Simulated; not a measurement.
# AgS2Gd, a composed functional: a self-consistent calculation at fixed positions

Program: an electronic-structure code (development build), plane waves with its own PAW datasets. The cell is a known structure type with other elements put in, at an estimated volume. It was generated, and needn't be a real material.

## Input

Lengths are in Å, energies in eV and positions fractional. Keys for the starting density, mixing and convergence are left out.

```yaml
crystal:
  lattice:
    - [1.845667, 3.196789, 0.0]
    - [-1.845667, 3.196789, 0.0]
    - [0.0, -2.131192, 7.240816]
  atoms:
    - { symbol: Ag, position: [0.0, 0.0, 0.0] }
    - { symbol: S, position: [0.142, 0.142, 0.426] }
    - { symbol: S, position: [0.26, 0.26, 0.78] }
    - { symbol: Gd, position: [0.858, 0.858, 0.574] }
kpoints:
  mp_grid: { grid: [6, 6, 3], shift: [0.0, 0.0, 0.0] }
magnetization:
  spin_polarized: false
scf:
  occupations: { method: fermi_dirac }
  lower_state_search: "off"
hamiltonian:
  pseudopotentials: { kind: paw }
  xc: { exchange: { rpbe: 0.16, b88: 0.84 }, correlation: pbesol }
basis:
  ecutwfc: 420
```

## Result

- Free energy: -18798.6666 eV per cell, -4699.6666 eV per atom (its zero depends on the PAW datasets)
- Energy extrapolated to zero smearing: -18798.3665 eV per cell
- Valence electrons: 49
- k-points at the start of the run: 34
- Spin: not polarised

Electrons near each atom are the smooth valence density's integral over a sphere (radii in Å: Ag 1.40, S 1.32, Gd 1.40). The spheres may overlap, only waves up to 11 Å⁻¹ are summed, and the values aren't ionic charges.

| Atom | Electrons |
|---|---|
| Ag 1 | 17.90 |
| S 2 | 5.74 |
| S 3 | 5.54 |
| Gd 4 | 16.47 |

Long-wave Fourier components of the smooth valence density, as its integral over the cell times exp(-iG·r), in electrons:

| h k l | d, Å | Re | Im |
|---|---|---|---|
| 0 0 1 | 7.241 | -0.55 | 10.0 |
| 0 0 2 | 3.620 | 20.3 | -5.66 |
| 1 0 0 | 3.163 | 21.7 | 3.41 |
| 0 1 0 | 3.163 | 21.7 | 3.41 |
| 1 1 -1 | 3.163 | 21.7 | -3.41 |
| 1 0 -1 | 3.067 | 7.24 | -8.16 |
| 0 1 -1 | 3.067 | 7.24 | -8.16 |
| 1 1 0 | 3.067 | 7.24 | 8.16 |
| 1 0 1 | 2.755 | 3.01 | -3.55 |
| 0 1 1 | 2.755 | 3.01 | -3.55 |
| 1 1 -2 | 2.755 | 3.01 | 3.55 |
| 1 0 -2 | 2.575 | 7.88 | 8.79 |
| 0 1 -2 | 2.575 | 7.88 | 8.79 |
| 1 1 1 | 2.575 | 7.88 | -8.79 |

This state isn't known to be the ground state.
